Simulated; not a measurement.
# Zn2Al2B2P, PBE: a self-consistent calculation at fixed positions

Program: an electronic-structure code (development build), plane waves with its own PAW datasets. The cell is a crystal's, with a point defect. It was generated, and needn't be a real material.

## Input

Lengths are in Å, energies in eV and positions fractional. Keys for the starting density, mixing and convergence are left out.

```yaml
crystal:
  lattice:
    - [3.943506, -0.005901, -0.00578]
    - [-0.005901, 3.949555, 0.00269]
    - [-0.008761, 0.004077, 6.033503]
  atoms:
    - { symbol: Zn, position: [0.996693, 0.99123, 0.010324] }
    - { symbol: Zn, position: [0.486831, 0.500185, 0.002448] }
    - { symbol: Al, position: [0.49375, 0.008193, 0.732157] }
    - { symbol: Al, position: [0.005309, 0.516038, 0.291685] }
    - { symbol: B, position: [0.517175, 0.002013, 0.277109] }
    - { symbol: B, position: [0.996689, 0.486962, 0.723644] }
    - { symbol: P, position: [0.053887, 0.029312, 0.450747] }
kpoints:
  mp_grid: { grid: [5, 5, 3], shift: [0.5, 0.0, 0.5] }
magnetization:
  spin_polarized: false
scf:
  occupations: { method: fermi_dirac }
  lower_state_search: "off"
hamiltonian:
  pseudopotentials: { kind: paw }
  xc: pbe
basis:
  ecutwfc: 420
```

## Result

- Free energy: -8774.5577 eV per cell, -1253.5082 eV per atom (its zero depends on the PAW datasets)
- Energy extrapolated to zero smearing: -8774.5191 eV per cell
- Valence electrons: 41
- k-points at the start of the run: 38
- Spin: not polarised

Electrons near each atom are the smooth valence density's integral over a sphere (radii in Å: Zn 1.40, Al 1.40, B 1.15, P 1.39). The spheres may overlap, only waves up to 11 Å⁻¹ are summed, and the values aren't ionic charges.

| Atom | Electrons |
|---|---|
| Zn 1 | 11.53 |
| Zn 2 | 11.49 |
| Al 3 | 2.18 |
| Al 4 | 2.60 |
| B 5 | 2.50 |
| B 6 | 2.31 |
| P 7 | 5.05 |

Long-wave Fourier components of the smooth valence density, as its integral over the cell times exp(-iG·r), in electrons:

| h k l | d, Å | Re | Im |
|---|---|---|---|
| 0 0 1 | 6.034 | 16.3 | -2.00 |
| 0 1 0 | 3.950 | 2.71 | -0.09 |
| 1 0 0 | 3.943 | 2.68 | -1.38 |
| 0 1 1 | 3.307 | -1.82 | -1.82 |
| 1 0 -1 | 3.305 | -1.96 | -0.43 |
| 0 1 -1 | 3.303 | -2.05 | 3.60 |
| 1 0 1 | 3.296 | -2.11 | 0.68 |
| 0 0 2 | 3.017 | 14.8 | -0.10 |
| 1 -1 0 | 2.795 | 14.7 | 0.27 |
| 1 1 0 | 2.786 | 14.5 | 0.59 |
| 1 -1 -1 | 2.539 | 14.4 | 1.46 |
| 1 -1 1 | 2.533 | 14.4 | -0.36 |
| 1 1 -1 | 2.531 | 14.4 | 2.62 |
| 1 1 1 | 2.529 | 14.6 | 0.90 |

This state isn't known to be the ground state.
